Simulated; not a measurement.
# C2P4, r2SCAN: a self-consistent calculation at fixed positions

Program: an electronic-structure code (development build), plane waves with its own PAW datasets. The cell is a known structure type with other elements put in, at an estimated volume. It was generated, and needn't be a real material.

## Input

Lengths are in Å, energies in eV and positions fractional. Keys for the starting density, mixing and convergence are left out.

```yaml
crystal:
  lattice:
    - [4.82754, 0.0, 0.0]
    - [0.0, 5.58557, 0.0]
    - [0.0, 0.0, 2.761745]
  atoms:
    - { symbol: C, position: [0.0, 0.0, 0.0] }
    - { symbol: C, position: [0.5, 0.5, 0.5] }
    - { symbol: P, position: [0.1634, 0.3723, 0.0] }
    - { symbol: P, position: [0.8366, 0.6277, 0.0] }
    - { symbol: P, position: [0.6634, 0.1277, 0.5] }
    - { symbol: P, position: [0.3366, 0.8723, 0.5] }
kpoints:
  mp_grid: { grid: [4, 3, 6], shift: [0.0, 0.5, 0.0] }
magnetization:
  spin_polarized: false
scf:
  occupations: { method: cold, width: 0.046 }
  lower_state_search: "off"
hamiltonian:
  pseudopotentials: { kind: paw }
  xc: r2scan
basis:
  ecutwfc: 500
```

## Result

- Free energy: -3530.2717 eV per cell, -588.3786 eV per atom (its zero depends on the PAW datasets)
- Energy extrapolated to zero smearing: -3530.2712 eV per cell
- Valence electrons: 28
- k-points at the start of the run: 24
- Spin: not polarised

Electrons near each atom are the smooth valence density's integral over a sphere (radii in Å: C 1.06, P 1.39). The spheres may overlap, only waves up to 11 Å⁻¹ are summed, and the values aren't ionic charges.

| Atom | Electrons |
|---|---|
| C 1 | 3.48 |
| C 2 | 3.48 |
| P 3 | 4.72 |
| P 4 | 4.72 |
| P 5 | 4.72 |
| P 6 | 4.72 |

Long-wave Fourier components of the smooth valence density, as its integral over the cell times exp(-iG·r), in electrons:

| h k l | d, Å | Re | Im |
|---|---|---|---|
| 1 1 0 | 3.652 | 1.91 | 0.00 |
| 1 -1 0 | 3.652 | 1.91 | 0.00 |
| 0 2 0 | 2.793 | 4.05 | 0.00 |
| 0 1 1 | 2.476 | 0.66 | 0.00 |
| 0 1 -1 | 2.476 | 0.66 | 0.00 |
| 1 2 0 | 2.417 | 3.16 | 0.00 |
| 1 -2 0 | 2.417 | -3.16 | 0.00 |
| 2 0 0 | 2.414 | 1.79 | 0.00 |
| 1 0 1 | 2.397 | 5.09 | 0.00 |
| 1 0 -1 | 2.397 | 5.09 | 0.00 |
| 2 1 0 | 2.216 | -1.66 | 0.00 |
| 2 -1 0 | 2.216 | 1.66 | 0.00 |
| 1 1 1 | 2.203 | -1.45 | 0.00 |
| 1 1 -1 | 2.203 | -1.45 | 0.00 |

This state isn't known to be the ground state.
